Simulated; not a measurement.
# CeSn2Ni2, PBEsol: a self-consistent calculation at fixed positions

Program: an electronic-structure code (development build), plane waves with its own PAW datasets. The cell is strained, with displaced atoms. It was generated, and needn't be a real material.

## Input

Lengths are in Å, energies in eV and positions fractional. Keys for the starting density, mixing and convergence are left out.

```yaml
crystal:
  lattice:
    - [-0.012783, 4.47219, 0.093079]
    - [4.466776, -0.012783, 0.037925]
    - [2.183651, 2.123321, -5.008869]
  atoms:
    - { symbol: Ce, position: [0.00579, 0.01344, 0.981126] }
    - { symbol: Sn, position: [0.378588, 0.381645, 0.250841] }
    - { symbol: Sn, position: [0.622689, 0.643768, 0.738632] }
    - { symbol: Ni, position: [0.760961, 0.241092, 0.502049] }
    - { symbol: Ni, position: [0.247315, 0.761033, 0.500585] }
kpoints:
  mp_grid: { grid: [4, 5, 4], shift: [0.0, 0.0, 0.5] }
magnetization:
  spin_polarized: false
scf:
  occupations: { method: fermi_dirac, width: 0.0211 }
  lower_state_search: "off"
hamiltonian:
  pseudopotentials: { kind: paw }
  xc: pbesol
basis:
  ecutwfc: 420
```

## Result

- Free energy: -29996.1375 eV per cell, -5999.2275 eV per atom (its zero depends on the PAW datasets)
- Energy extrapolated to zero smearing: -29996.1288 eV per cell
- Valence electrons: 76
- k-points at the start of the run: 40
- Spin: not polarised

Electrons near each atom are the smooth valence density's integral over a sphere (radii in Å: Ce 1.40, Sn 1.40, Ni 1.38). The spheres may overlap, only waves up to 11 Å⁻¹ are summed, and the values aren't ionic charges.

| Atom | Electrons |
|---|---|
| Ce 1 | 9.21 |
| Sn 2 | 12.55 |
| Sn 3 | 12.58 |
| Ni 4 | 17.66 |
| Ni 5 | 17.66 |

Long-wave Fourier components of the smooth valence density, as the integral over the cell of the density times exp(-iG·r), in electrons:

| h k l | d, Å | Re | Im |
|---|---|---|---|
| 0 0 1 | 5.071 | -25.1 | 1.23 |
| 1 0 0 | 4.154 | -6.50 | -0.23 |
| 0 1 0 | 4.114 | -5.03 | 0.51 |
| 0 1 1 | 4.062 | -9.31 | 0.94 |
| 1 0 1 | 4.028 | -8.16 | 0.22 |
| 1 -1 0 | 3.169 | -5.94 | 2.08 |
| 1 1 1 | 3.149 | -6.08 | 0.27 |
| 1 0 -1 | 2.752 | 13.7 | -0.98 |
| 1 1 0 | 2.727 | 29.4 | -1.27 |
| 0 1 -1 | 2.718 | 13.1 | -2.04 |
| 1 -1 -1 | 2.709 | 29.7 | -0.55 |
| 0 1 2 | 2.673 | 15.7 | 0.37 |
| 1 -1 1 | 2.667 | 27.6 | -0.28 |
| 1 0 2 | 2.643 | 15.9 | 1.34 |

This state isn't known to be the ground state. Spin polarisation was switched off, and a magnetic state may lie much lower.
